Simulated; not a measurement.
# MnCo, PBE: a self-consistent calculation at fixed positions

Program: an electronic-structure code (development build), plane waves with its own PAW datasets. The cell is a known structure type with other elements put in, at an estimated volume. It was generated, and needn't be a real material.

## Input

Lengths are in Å, energies in eV and positions fractional. Keys for the starting density, mixing and convergence are left out.

```yaml
crystal:
  lattice:
    - [2.791235, 0.0, 0.0]
    - [0.0, 2.791235, 0.0]
    - [0.0, 0.0, 2.791235]
  atoms:
    - { symbol: Mn, position: [0.0, 0.0, 0.0], spin: 3.97, spin_axis: [0.0, 0.0, 1.0] }
    - { symbol: Co, position: [0.5, 0.5, 0.5], spin: 2.65, spin_axis: [0.86603, 0.0, -0.5] }
kpoints:
  mp_grid: { grid: [6, 6, 6], shift: [0.0, 0.0, 0.0] }
magnetization:
  noncollinear: true
  spin_orbit: false
scf:
  occupations: { method: fermi_dirac }
hamiltonian:
  pseudopotentials: { kind: paw }
  xc: pbe
basis:
  ecutwfc: 420
```

## Result

The moments were held by a constraint that the input above leaves out: spin_locking {"lock_directions": true}.

- Free energy: -9024.5646 eV per cell, -4512.2823 eV per atom (its zero depends on the PAW datasets)
- Energy extrapolated to zero smearing: -9024.5080 eV per cell
- Valence electrons: 32
- k-points at the start of the run: 20
- Spin: spinor wavefunctions
- Total spin moment of the cell: about (0.0, 0.0, 3.0) μB

Electrons near each atom are the smooth valence density's integral over a sphere (radii in Å: Mn 1.40, Co 1.39). The spheres may overlap, only waves up to 11 Å⁻¹ are summed, and the values aren't ionic charges. The spin moments are the program's own, under a smooth weight round each atom that overlaps its neighbours', so an atom can show some of a neighbour's spin and they needn't add up to the total.

| Atom | Electrons | Spin moment (x, y, z), μB |
|---|---|---|
| Mn 1 | 14.92 | 0.00, 0.00, 2.76 |
| Co 2 | 17.13 | 0.00, 0.00, 0.14 |

Long-wave Fourier components of the smooth valence density, as its integral over the cell times exp(-iG·r), in electrons:

| h k l | d, Å | Re | Im |
|---|---|---|---|
| 0 0 1 | 2.791 | -2.22 | 0.00 |
| 0 1 0 | 2.791 | -2.22 | 0.00 |
| 1 0 0 | 2.791 | -2.22 | 0.00 |
| 0 1 1 | 1.974 | 16.8 | 0.00 |
| 0 1 -1 | 1.974 | 16.8 | 0.00 |
| 1 0 1 | 1.974 | 16.8 | 0.00 |
| 1 0 -1 | 1.974 | 16.8 | 0.00 |
| 1 1 0 | 1.974 | 16.8 | 0.00 |
| 1 -1 0 | 1.974 | 16.8 | 0.00 |
| 1 1 1 | 1.611 | -1.90 | 0.00 |
| 1 1 -1 | 1.611 | -1.90 | 0.00 |
| 1 -1 1 | 1.611 | -1.90 | 0.00 |
| 1 -1 -1 | 1.611 | -1.90 | 0.00 |
| 0 0 2 | 1.396 | 11.0 | 0.00 |
